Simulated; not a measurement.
# NiEr, PBE: a self-consistent calculation at fixed positions

Program: an electronic-structure code (development build), plane waves with its own PAW datasets. The cell is a known structure type with other elements put in, at an estimated volume. It was generated, and needn't be a real material.

## Input

Lengths are in Å, energies in eV and positions fractional. Keys for the starting density, mixing and convergence are left out.

```yaml
crystal:
  lattice:
    - [0.0, 2.526583, 2.526583]
    - [2.526583, 0.0, 2.526583]
    - [2.526583, 2.526583, 0.0]
  atoms:
    - { symbol: Ni, position: [0.5, 0.5, 0.5] }
    - { symbol: Er, position: [0.0, 0.0, 0.0] }
kpoints:
  mp_grid: { grid: [6, 6, 6], shift: [0.0, 0.0, 0.0] }
magnetization:
  spin_polarized: false
scf:
  occupations: { method: fermi_dirac, width: 0.1 }
  lower_state_search: "off"
hamiltonian:
  pseudopotentials: { kind: paw }
  xc: pbe
basis:
  ecutwfc: 420
```

## Result

- Free energy: -17925.2234 eV per cell, -8962.6117 eV per atom (its zero depends on the PAW datasets)
- Energy extrapolated to zero smearing: -17924.9705 eV per cell
- Valence electrons: 40
- k-points at the start of the run: 16
- Spin: not polarised

Electrons near each atom are the smooth valence density's integral over a sphere (radii in Å: Ni 1.38, Er 1.40). The spheres may overlap, only waves up to 11 Å⁻¹ are summed, and the values aren't ionic charges.

| Atom | Electrons |
|---|---|
| Ni 1 | 18.00 |
| Er 2 | 20.50 |

Long-wave Fourier components of the smooth valence density, as its integral over the cell times exp(-iG·r), in electrons:

| h k l | d, Å | Re | Im |
|---|---|---|---|
| 0 0 1 | 2.917 | 0.83 | 0.00 |
| 0 1 0 | 2.917 | 0.83 | 0.00 |
| 1 0 0 | 2.917 | 0.83 | 0.00 |
| 1 1 1 | 2.917 | 0.83 | 0.00 |
| 0 1 1 | 2.527 | 25.2 | 0.00 |
| 1 0 1 | 2.527 | 25.2 | 0.00 |
| 1 1 0 | 2.527 | 25.2 | 0.00 |
| 0 1 -1 | 1.787 | 18.3 | 0.00 |
| 1 0 -1 | 1.787 | 18.3 | 0.00 |
| 1 1 2 | 1.787 | 18.3 | 0.00 |
| 1 -1 0 | 1.787 | 18.3 | 0.00 |
| 1 2 1 | 1.787 | 18.3 | 0.00 |
| 2 1 1 | 1.787 | 18.3 | 0.00 |
| 0 1 2 | 1.524 | -1.12 | 0.00 |

This state isn't known to be the ground state.
